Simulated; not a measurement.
# SrO6Si2Ge, PBE with spin-orbit coupling: a self-consistent calculation at fixed positions

Program: an electronic-structure code (development build), plane waves with its own PAW datasets. The cell is a known structure type with other elements put in, at an estimated volume. It was generated, and needn't be a real material.

## Input

Lengths are in Å, energies in eV and positions fractional. Keys for the starting density, mixing and convergence are left out.

```yaml
crystal:
  lattice:
    - [2.539503, 4.398547, 0.0]
    - [-2.539503, 4.398547, 0.0]
    - [-2.539503, 1.466179, 5.745445]
  atoms:
    - { symbol: Sr, position: [0.0, 0.0, 0.0] }
    - { symbol: O, position: [0.46, 0.213, 0.738] }
    - { symbol: O, position: [0.327, 0.722, 0.738] }
    - { symbol: O, position: [0.951, 0.589, 0.738] }
    - { symbol: O, position: [0.54, 0.787, 0.262] }
    - { symbol: O, position: [0.673, 0.278, 0.262] }
    - { symbol: O, position: [0.049, 0.411, 0.262] }
    - { symbol: Si, position: [0.262, 0.476, 0.786] }
    - { symbol: Si, position: [0.738, 0.524, 0.214] }
    - { symbol: Ge, position: [0.5, 0.0, 0.5] }
kpoints:
  mp_grid: { grid: [4, 5, 3], shift: [0.5, 0.5, 0.0] }
magnetization:
  noncollinear: true
  spin_orbit: true
scf:
  occupations: { method: cold, width: 0.05 }
hamiltonian:
  pseudopotentials: { kind: paw_fr }
  xc: pbe
basis:
  ecutwfc: 420
```

## Result

- Free energy: -12510.9831 eV per cell, -1251.0983 eV per atom (its zero depends on the PAW datasets)
- Energy extrapolated to zero smearing: -12510.9831 eV per cell
- Valence electrons: 68
- k-points at the start of the run: 30
- Spin: spinor wavefunctions, with every site's spin moment under 0.01 μB

Electrons near each atom are the smooth valence density's integral over a sphere (radii in Å: Sr 1.40, O 0.95, Si 1.40, Ge 1.40). The spheres may overlap, only waves up to 11 Å⁻¹ are summed, and the values aren't ionic charges.

| Atom | Electrons |
|---|---|
| Sr 1 | 8.01 |
| O 2 | 6.05 |
| O 3 | 6.05 |
| O 4 | 6.05 |
| O 5 | 6.05 |
| O 6 | 6.05 |
| O 7 | 6.05 |
| Si 8 | 10.59 |
| Si 9 | 10.59 |
| Ge 10 | 12.81 |

Long-wave Fourier components of the smooth valence density, as its integral over the cell times exp(-iG·r), in electrons:

| h k l | d, Å | Re | Im |
|---|---|---|---|
| 0 0 1 | 5.745 | -6.01 | 0.00 |
| 0 1 1 | 4.262 | -10.2 | 0.00 |
| 1 1 0 | 4.262 | -10.2 | 0.00 |
| 1 0 0 | 4.262 | -10.2 | 0.00 |
| 0 1 0 | 3.918 | 5.19 | 0.00 |
| 1 0 -1 | 3.918 | 5.19 | 0.00 |
| 1 1 1 | 3.918 | 5.19 | 0.00 |
| 0 1 2 | 3.078 | 24.7 | 0.00 |
| 1 1 -1 | 3.078 | 24.7 | 0.00 |
| 1 0 1 | 3.078 | 24.7 | 0.00 |
| 0 0 2 | 2.873 | -14.7 | 0.00 |
| 1 0 -2 | 2.713 | -0.29 | 0.00 |
| 1 1 2 | 2.713 | -0.29 | 0.00 |
| 0 1 -1 | 2.713 | -0.29 | 0.00 |

This state isn't known to be the ground state.
